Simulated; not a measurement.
# Ca2Mn2N4, PBEsol: a self-consistent calculation at fixed positions

Program: an electronic-structure code (development build), plane waves with its own PAW datasets. The cell is a known structure type with other elements put in, at an estimated volume. It was generated, and needn't be a real material.

## Input

Lengths are in Å, energies in eV and positions fractional. Keys for the starting density, mixing and convergence are left out.

```yaml
crystal:
  lattice:
    - [3.86794234, 0.0, 0.0]
    - [0.0, 3.55017479, 0.0]
    - [0.0, 0.0, 7.41074718]
  atoms:
    - { symbol: Ca, position: [0.25, 0.75, 0.849] }
    - { symbol: Ca, position: [0.75, 0.25, 0.151] }
    - { symbol: Mn, position: [0.25, 0.75, 0.414] }
    - { symbol: Mn, position: [0.75, 0.25, 0.586] }
    - { symbol: "N", position: [0.25, 0.25, 0.5255] }
    - { symbol: "N", position: [0.75, 0.75, 0.4745] }
    - { symbol: "N", position: [0.25, 0.75, 0.1632] }
    - { symbol: "N", position: [0.75, 0.25, 0.8368] }
kpoints:
  mp_grid: { grid: [5, 5, 3], shift: [0.5, 0.5, 0.5] }
magnetization:
  spin_polarized: false
scf:
  occupations: { method: fermi_dirac }
  lower_state_search: "off"
hamiltonian:
  pseudopotentials: { kind: paw }
  xc: pbesol
basis:
  ecutwfc: 420
```

## Result

- Free energy: -12843.6734 eV per cell, -1605.4592 eV per atom (its zero depends on the PAW datasets)
- Energy extrapolated to zero smearing: -12843.5302 eV per cell
- Valence electrons: 70
- k-points at the start of the run: 18
- Spin: not polarised

Electrons near each atom are the smooth valence density's integral over a sphere (radii in Å: Ca 1.40, Mn 1.40, N 1.02). The spheres may overlap, only waves up to 11 Å⁻¹ are summed, and the values aren't ionic charges.

| Atom | Electrons |
|---|---|
| Ca 1 | 8.56 |
| Ca 2 | 8.56 |
| Mn 3 | 15.59 |
| Mn 4 | 15.59 |
| N 5 | 4.90 |
| N 6 | 4.90 |
| N 7 | 4.74 |
| N 8 | 4.74 |

Long-wave Fourier components of the smooth valence density, as its integral over the cell times exp(-iG·r), in electrons:

| h k l | d, Å | Re | Im |
|---|---|---|---|
| 0 0 1 | 7.411 | -17.9 | 0.00 |
| 0 0 2 | 3.705 | 10.3 | 0.00 |
| 1 0 1 | 3.429 | -6.66 | 0.00 |
| 1 0 -1 | 3.429 | 6.66 | 0.00 |
| 0 1 1 | 3.202 | 8.76 | 0.00 |
| 0 1 -1 | 3.202 | -8.76 | 0.00 |
| 1 0 2 | 2.676 | 19.2 | 0.00 |
| 1 0 -2 | 2.676 | -19.2 | 0.00 |
| 1 1 0 | 2.615 | 28.8 | 0.00 |
| 1 -1 0 | 2.615 | -28.8 | 0.00 |
| 0 1 2 | 2.563 | -22.4 | 0.00 |
| 0 1 -2 | 2.563 | 22.4 | 0.00 |
| 0 0 3 | 2.470 | -18.6 | 0.00 |
| 1 1 1 | 2.466 | -1.54 | 0.00 |

This state isn't known to be the ground state.
